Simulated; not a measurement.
# Cl, PBE: a self-consistent calculation at fixed positions

Program: an electronic-structure code (development build), plane waves with its own PAW datasets. The system is an isolated atom, molecule or cluster in a periodic box.

## Input

Lengths are in Å, energies in eV and positions fractional. Keys for the starting density, mixing and convergence are left out.

```yaml
crystal:
  lattice:
    - [5.673245, 0.0, 0.0]
    - [0.0, 5.984077, 0.0]
    - [0.0, 0.0, 9.148312]
  atoms:
    - { symbol: Cl, position: [0.639803, 0.859633, 0.047664] }
kpoints:
  mp_grid: { grid: [1, 1, 1], shift: [0.0, 0.0, 0.0] }
magnetization:
  spin_polarized: false
scf:
  occupations: { method: fermi_dirac }
  lower_state_search: "off"
hamiltonian:
  pseudopotentials: { kind: paw }
  xc: pbe
basis:
  ecutwfc: 420
```

## Result

- Free energy: -1077.9106 eV per cell, -1077.9106 eV per atom (its zero depends on the PAW datasets)
- Energy extrapolated to zero smearing: -1077.7755 eV per cell
- Valence electrons: 7
- k-points at the start of the run: 1
- Spin: not polarised

Electrons near each atom are the smooth valence density's integral over a sphere (radii in Å: Cl 1.28). The spheres may overlap, only waves up to 11 Å⁻¹ are summed, and the values aren't ionic charges.

| Atom | Electrons |
|---|---|
| Cl 1 | 5.82 |

Long-wave Fourier components of the smooth valence density, as its integral over the cell times exp(-iG·r), in electrons:

| h k l | d, Å | Re | Im |
|---|---|---|---|
| 0 0 1 | 9.148 | 6.17 | -1.90 |
| 0 1 0 | 5.984 | 3.69 | 4.48 |
| 1 0 0 | 5.673 | -3.63 | 4.38 |
| 0 1 1 | 5.008 | 4.48 | 2.95 |
| 0 1 -1 | 5.008 | 2.04 | 4.96 |
| 1 0 1 | 4.821 | -2.01 | 4.86 |
| 1 0 -1 | 4.821 | -4.40 | 2.88 |
| 0 0 2 | 4.574 | 4.20 | -2.86 |
| 1 1 0 | 4.117 | -4.74 | -0.02 |
| 1 -1 0 | 4.117 | 0.89 | 4.66 |
| 1 1 1 | 3.754 | -4.20 | 1.28 |
| 1 1 -1 | 3.754 | -4.19 | -1.31 |
| 1 -1 1 | 3.754 | 2.06 | 3.88 |
| 1 -1 -1 | 3.754 | -0.48 | 4.36 |

This state isn't known to be the ground state.
